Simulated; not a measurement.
# Ir2Sb2, PBE +U: a self-consistent calculation at fixed positions

Program: an electronic-structure code (development build), plane waves with its own PAW datasets. The cell is a known structure type with other elements put in, at an estimated volume. It was generated, and needn't be a real material.

## Input

Lengths are in Å, energies in eV and positions fractional. Keys for the starting density, mixing and convergence are left out.

```yaml
crystal:
  lattice:
    - [2.90416581, 2.90416581, 0.0]
    - [-2.90416581, 2.90416581, 0.0]
    - [0.0, 0.0, 5.80833161]
  symmetry: { detect: false, time_reversal: true }
  atoms:
    - { symbol: Ir, position: [0.0, 0.0, 0.0], spin: 4.0 }
    - { symbol: Ir, position: [0.5, 0.5, 0.5], spin: 4.0 }
    - { symbol: Sb, position: [0.0, 0.0, 0.5] }
    - { symbol: Sb, position: [0.5, 0.5, 0.0] }
kpoints:
  mp_grid: { grid: [5, 5, 3], shift: [0.5, 0.5, 0.0] }
magnetization:
  spin_polarized: true
scf:
  occupations: { method: fermi_dirac }
hamiltonian:
  pseudopotentials: { kind: paw }
  xc: pbe
  hubbard:
    projectors: all-electron-ortho-atomic
    sites: [{ species: Ir, l: d, u_eff: 2.68 }]
basis:
  ecutwfc: 420
```

## Result

- Free energy: -36833.9885 eV per cell, -9208.4971 eV per atom (its zero depends on the PAW datasets)
- Energy extrapolated to zero smearing: -36833.9458 eV per cell
- Valence electrons: 64
- k-points at the start of the run: 38
- Spin: collinear
- Total spin moment of the cell: about 0.0 μB

Electrons near each atom are the smooth valence density's integral over a sphere (radii in Å: Ir 1.40, Sb 1.40). The spheres may overlap, only waves up to 11 Å⁻¹ are summed, and the values aren't ionic charges. The spin moments are the program's own, from other spheres that don't overlap.

| Atom | Electrons | Spin moment, μB |
|---|---|---|
| Ir 1 | 15.76 | 0.47 |
| Ir 2 | 15.76 | -0.47 |
| Sb 3 | 12.92 | 0.01 |
| Sb 4 | 12.92 | -0.01 |

Long-wave Fourier components of the smooth valence density, as the integral over the cell of the density times exp(-iG·r), in electrons:

| h k l | d, Å | Re | Im |
|---|---|---|---|
| 0 1 1 | 3.353 | 2.93 | 0.00 |
| 0 1 -1 | 3.353 | 2.93 | 0.00 |
| 1 0 1 | 3.353 | 2.93 | 0.00 |
| 1 0 -1 | 3.353 | 2.93 | 0.00 |
| 1 1 0 | 2.904 | 36.3 | 0.00 |
| 1 -1 0 | 2.904 | 36.3 | 0.00 |
| 0 0 2 | 2.904 | 36.3 | 0.00 |
| 0 2 0 | 2.054 | 24.1 | 0.00 |
| 2 0 0 | 2.054 | 24.1 | 0.00 |
| 1 1 2 | 2.054 | 24.1 | 0.00 |
| 1 1 -2 | 2.054 | 24.1 | 0.00 |
| 1 -1 2 | 2.054 | 24.1 | 0.00 |
| 1 -1 -2 | 2.054 | 24.1 | 0.00 |
| 1 2 1 | 1.751 | -1.25 | 0.00 |

This state isn't known to be the ground state.
